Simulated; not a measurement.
# MnN2Cl2, CAM-B3LYP: a self-consistent calculation at fixed positions

Program: an electronic-structure code (development build), plane waves with its own PAW datasets. The cell is a known structure type with other elements put in, at an estimated volume. It was generated, and needn't be a real material.

## Input

Lengths are in Å, energies in eV and positions fractional. Keys for the starting density, mixing and convergence are left out.

```yaml
crystal:
  lattice:
    - [3.967432, 3.967432, 0.0]
    - [3.967432, -3.967432, 0.0]
    - [0.0, 0.0, -3.832865]
  atoms:
    - { symbol: Mn, position: [0.0, 0.0, 0.0], spin: 4.5 }
    - { symbol: "N", position: [0.25, 0.75, 0.0] }
    - { symbol: "N", position: [0.75, 0.25, 0.0] }
    - { symbol: Cl, position: [0.233, 0.233, 0.5] }
    - { symbol: Cl, position: [0.767, 0.767, 0.5] }
kpoints:
  mp_grid: { grid: [3, 3, 5], shift: [0, 0, 0] }
magnetization:
  spin_polarized: true
scf:
  occupations: { method: gaussian, width: 0.0979 }
hamiltonian:
  pseudopotentials: { kind: paw }
  xc: cam_b3lyp
basis:
  ecutwfc: 420
```

## Result

- Free energy: -6840.6428 eV per cell, -1368.1286 eV per atom (its zero depends on the PAW datasets)
- Energy extrapolated to zero smearing: -6840.6428 eV per cell
- Valence electrons: 39
- k-points at the start of the run: 12
- Spin: collinear
- Total spin moment of the cell: about -1.0 μB

Electrons near each atom are the smooth valence density's integral over a sphere (radii in Å: Mn 1.40, N 1.02, Cl 1.28). The spheres may overlap, only waves up to 11 Å⁻¹ are summed, and the values aren't ionic charges. The spin moments are the program's own, from other spheres that don't overlap.

| Atom | Electrons | Spin moment, μB |
|---|---|---|
| Mn 1 | 14.08 | 3.73 |
| N 2 | 4.16 | -1.97 |
| N 3 | 4.16 | -1.97 |
| Cl 4 | 6.17 | -0.07 |
| Cl 5 | 6.17 | -0.07 |

Long-wave Fourier components of the smooth valence density, as its integral over the cell times exp(-iG·r), in electrons:

| h k l | d, Å | Re | Im |
|---|---|---|---|
| 0 1 0 | 5.611 | 14.2 | 0.00 |
| 1 0 0 | 5.611 | 14.2 | 0.00 |
| 1 1 0 | 3.967 | 9.87 | 0.00 |
| 1 -1 0 | 3.967 | 13.6 | 0.00 |
| 0 0 1 | 3.833 | 9.57 | 0.00 |
| 0 1 1 | 3.165 | 9.71 | 0.00 |
| 0 1 -1 | 3.165 | 9.71 | 0.00 |
| 1 0 1 | 3.165 | 9.71 | 0.00 |
| 1 0 -1 | 3.165 | 9.71 | 0.00 |
| 0 2 0 | 2.805 | -2.22 | 0.00 |
| 2 0 0 | 2.805 | -2.22 | 0.00 |
| 1 1 1 | 2.757 | 21.7 | 0.00 |
| 1 1 -1 | 2.757 | 21.7 | 0.00 |
| 1 -1 1 | 2.757 | -2.24 | 0.00 |

This state isn't known to be the ground state.
